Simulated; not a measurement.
# H8Ba4Ga8, r2SCAN: a self-consistent calculation at fixed positions

Program: an electronic-structure code (development build), plane waves with its own PAW datasets. The cell is strained, with displaced atoms. It was generated, and needn't be a real material.

## Input

Lengths are in Å, energies in eV and positions fractional. Keys for the starting density, mixing and convergence are left out.

```yaml
crystal:
  lattice:
    - [6.724784, 3.905225, 0.117238]
    - [-4.511515, 7.859511, -0.120238]
    - [0.095933, -0.019712, 4.835969]
  atoms:
    - { symbol: H, position: [0.18569, 0.236309, 0.104641] }
    - { symbol: H, position: [0.151222, 0.741489, 0.111414] }
    - { symbol: H, position: [0.672004, 0.007834, 0.099025] }
    - { symbol: H, position: [0.644231, 0.486699, 0.128032] }
    - { symbol: H, position: [0.333671, 0.50567, 0.866492] }
    - { symbol: H, position: [0.325475, 0.988481, 0.89027] }
    - { symbol: H, position: [0.851737, 0.24101, 0.885697] }
    - { symbol: H, position: [0.823321, 0.749648, 0.883797] }
    - { symbol: Ba, position: [0.989119, 0.981313, 0.013577] }
    - { symbol: Ba, position: [0.019378, 0.518337, 0.018806] }
    - { symbol: Ba, position: [0.506107, 0.742542, 0.989998] }
    - { symbol: Ba, position: [0.522266, 0.244473, 0.027667] }
    - { symbol: Ga, position: [0.174666, 0.248234, 0.487323] }
    - { symbol: Ga, position: [0.169817, 0.766016, 0.471275] }
    - { symbol: Ga, position: [0.660939, 0.979297, 0.471246] }
    - { symbol: Ga, position: [0.664486, 0.496005, 0.47933] }
    - { symbol: Ga, position: [0.333303, 0.492199, 0.554085] }
    - { symbol: Ga, position: [0.338248, 0.994125, 0.50449] }
    - { symbol: Ga, position: [0.836013, 0.247363, 0.50713] }
    - { symbol: Ga, position: [0.853015, 0.769069, 0.526681] }
kpoints:
  mp_grid: { grid: [3, 2, 4], shift: [0.5, 0.0, 0.0] }
magnetization:
  spin_polarized: false
scf:
  occupations: { method: gaussian, width: 0.0333 }
  lower_state_search: "off"
hamiltonian:
  pseudopotentials: { kind: paw }
  xc: r2scan
basis:
  ecutwfc: 500
```

## Result

- Free energy: -54316.7080 eV per cell, -2715.8354 eV per atom (its zero depends on the PAW datasets)
- Energy extrapolated to zero smearing: -54316.7073 eV per cell
- Valence electrons: 152
- k-points at the start of the run: 14
- Spin: not polarised

Electrons near each atom are the smooth valence density's integral over a sphere (radii in Å: H 0.66, Ba 1.40, Ga 1.40). The spheres may overlap, only waves up to 11 Å⁻¹ are summed, and the values aren't ionic charges.

| Atom | Electrons |
|---|---|
| H 1 | 0.64 |
| H 2 | 0.69 |
| H 3 | 0.67 |
| H 4 | 0.68 |
| H 5 | 0.75 |
| H 6 | 0.64 |
| H 7 | 0.65 |
| H 8 | 0.68 |
| Ba 9 | 7.43 |
| Ba 10 | 7.40 |
| Ba 11 | 7.37 |
| Ba 12 | 7.40 |
| Ga 13 | 12.08 |
| Ga 14 | 12.23 |
| Ga 15 | 12.17 |
| Ga 16 | 12.11 |
| Ga 17 | 12.30 |
| Ga 18 | 12.15 |
| Ga 19 | 12.04 |
| Ga 20 | 12.22 |

Long-wave Fourier components of the smooth valence density, as its integral over the cell times exp(-iG·r), in electrons:

| h k l | d, Å | Re | Im |
|---|---|---|---|
| 0 1 0 | 9.060 | 2.96 | 2.93 |
| 1 0 0 | 7.774 | -0.17 | -0.55 |
| 1 1 0 | 5.916 | 1.61 | 3.87 |
| 1 -1 0 | 5.883 | 1.26 | -0.78 |
| 0 0 1 | 4.833 | -57.4 | -1.82 |
| 0 2 0 | 4.530 | -0.21 | 8.15 |
| 0 1 -1 | 4.312 | -1.61 | 4.27 |
| 0 1 1 | 4.218 | -3.93 | -2.91 |
| 1 0 1 | 4.161 | 1.98 | 0.89 |
| 1 0 -1 | 4.050 | -2.01 | 2.07 |
| 1 2 0 | 3.924 | -27.2 | -0.14 |
| 1 -2 0 | 3.904 | -24.2 | -0.59 |
| 2 0 0 | 3.887 | -21.9 | -0.59 |
| 1 -1 1 | 3.811 | -5.29 | 4.81 |

This state isn't known to be the ground state.
